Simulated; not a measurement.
# O2LaSm, a composed functional: a self-consistent calculation at fixed positions

Program: an electronic-structure code (development build), plane waves with its own PAW datasets. The cell is a known structure type with other elements put in, then strained and with its atoms displaced. It was generated, and needn't be a real material.

## Input

Lengths are in Å, energies in eV and positions fractional. Keys for the starting density, mixing and convergence are left out.

```yaml
crystal:
  lattice:
    - [1.782295, 2.961329, -0.021807]
    - [-1.695907, 2.911453, -0.110857]
    - [0.132624, -2.096433, 6.257795]
  atoms:
    - { symbol: O, position: [0.150925, 0.235351, 0.62964] }
    - { symbol: O, position: [0.759117, 0.813603, 0.315197] }
    - { symbol: La, position: [0.945019, 0.008149, 0.98197] }
    - { symbol: Sm, position: [0.501439, 0.535769, 0.520301] }
kpoints:
  mp_grid: { grid: [6, 6, 3], shift: [0.0, 0.0, 0.0] }
magnetization:
  spin_polarized: false
scf:
  occupations: { method: tetrahedron }
  lower_state_search: "off"
hamiltonian:
  pseudopotentials: { kind: paw }
  xc: { exchange: rpbe, correlation: pbe }
basis:
  ecutwfc: 420
```

## Result

- Free energy: -15652.3908 eV per cell, -3913.0977 eV per atom (its zero depends on the PAW datasets)
- Valence electrons: 39
- k-points at the start of the run: 56
- Spin: not polarised

Electrons near each atom are the smooth valence density's integral over a sphere (radii in Å: O 0.95, La 1.40, Sm 1.40). The spheres may overlap, only waves up to 11 Å⁻¹ are summed, and the values aren't ionic charges.

| Atom | Electrons |
|---|---|
| O 1 | 5.83 |
| O 2 | 5.64 |
| La 3 | 8.37 |
| Sm 4 | 14.37 |

Long-wave Fourier components of the smooth valence density, as its integral over the cell times exp(-iG·r), in electrons:

| h k l | d, Å | Re | Im |
|---|---|---|---|
| 0 0 1 | 6.202 | -11.1 | 1.60 |
| 0 0 2 | 3.101 | 9.59 | -2.48 |
| 1 0 0 | 3.001 | -2.16 | 2.32 |
| 1 1 -1 | 2.918 | -4.80 | 1.51 |
| 0 1 0 | 2.883 | -2.41 | 1.43 |
| 0 1 -1 | 2.868 | 4.10 | 1.30 |
| 1 0 -1 | 2.863 | 3.36 | 0.96 |
| 1 1 0 | 2.761 | 4.01 | -1.83 |
| 1 0 1 | 2.565 | 14.2 | 2.40 |
| 1 1 -2 | 2.534 | 16.5 | -1.10 |
| 0 1 1 | 2.418 | 14.0 | -2.10 |
| 0 1 -2 | 2.392 | 1.01 | -3.77 |
| 1 0 -2 | 2.325 | 1.45 | -1.63 |
| 1 1 1 | 2.254 | 2.44 | 4.94 |

This state isn't known to be the ground state.
